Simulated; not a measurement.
# Bi2O4Br2Sr2, a composed functional: a self-consistent calculation at fixed positions

Program: an electronic-structure code (development build), plane waves with its own PAW datasets. The cell is a known structure type with other elements put in, at an estimated volume, with no exact symmetry. It was generated, and needn't be a real material.

## Input

Lengths are in Å, energies in eV and positions fractional. Keys for the starting density, mixing and convergence are left out.

```yaml
crystal:
  lattice:
    - [5.76358365, -0.01838147, 0.05182752]
    - [2.90222706, -6.25502775, -0.19400982]
    - [-0.05073508, -0.19364171, -5.68377723]
  atoms:
    - { symbol: Bi, position: [0.086299, 0.830201, 0.757115] }
    - { symbol: Bi, position: [0.915691, 0.164748, 0.23341] }
    - { symbol: O, position: [0.244136, 0.007054, 0.993338] }
    - { symbol: O, position: [0.75215, 0.998983, 0.494284] }
    - { symbol: O, position: [0.756002, 0.005447, 0.005407] }
    - { symbol: O, position: [0.246298, 0.989837, 0.500813] }
    - { symbol: Br, position: [0.740966, 0.520043, 0.752057] }
    - { symbol: Br, position: [0.252441, 0.483552, 0.24663] }
    - { symbol: Sr, position: [0.389386, 0.219699, 0.765233] }
    - { symbol: Sr, position: [0.600519, 0.794669, 0.262151] }
kpoints:
  mp_grid: { grid: [4, 3, 3], shift: [0.5, 0.0, 0.5] }
magnetization:
  spin_polarized: false
scf:
  occupations: { method: fermi_dirac }
  lower_state_search: "off"
hamiltonian:
  pseudopotentials: { kind: paw }
  xc: { exchange: rpw86, correlation: pbe }
basis:
  ecutwfc: 420
```

## Result

- Free energy: -40065.2691 eV per cell, -4006.5269 eV per atom (its zero depends on the PAW datasets)
- Energy extrapolated to zero smearing: -40065.2691 eV per cell
- Valence electrons: 88
- k-points at the start of the run: 18
- Spin: not polarised

Electrons near each atom are the smooth valence density's integral over a sphere (radii in Å: Bi 1.40, O 0.95, Br 1.40, Sr 1.40). The spheres may overlap, only waves up to 11 Å⁻¹ are summed, and the values aren't ionic charges.

| Atom | Electrons |
|---|---|
| Bi 1 | 12.71 |
| Bi 2 | 12.75 |
| O 3 | 5.68 |
| O 4 | 5.65 |
| O 5 | 5.69 |
| O 6 | 5.66 |
| Br 7 | 6.10 |
| Br 8 | 6.10 |
| Sr 9 | 8.12 |
| Sr 10 | 8.15 |

Long-wave Fourier components of the smooth valence density, as the integral over the cell of the density times exp(-iG·r), in electrons:

| h k l | d, Å | Re | Im |
|---|---|---|---|
| 0 1 0 | 6.235 | 27.6 | 0.11 |
| 0 0 1 | 5.673 | 2.09 | -0.11 |
| 1 1 0 | 5.246 | 8.69 | 0.33 |
| 1 0 0 | 5.216 | 8.56 | -0.48 |
| 0 1 1 | 4.348 | -6.03 | -3.36 |
| 0 1 -1 | 4.058 | 6.94 | -1.41 |
| 1 0 -1 | 3.930 | -8.22 | -0.44 |
| 1 1 1 | 3.876 | -7.10 | 0.50 |
| 1 1 -1 | 3.828 | 9.10 | 0.26 |
| 1 0 1 | 3.756 | 10.8 | -0.35 |
| 1 2 0 | 3.383 | 6.68 | -0.25 |
| 1 -1 0 | 3.359 | 5.21 | 0.42 |
| 0 2 0 | 3.117 | 7.47 | 0.32 |
| 1 -1 -1 | 2.979 | -29.5 | -0.71 |

This state isn't known to be the ground state.
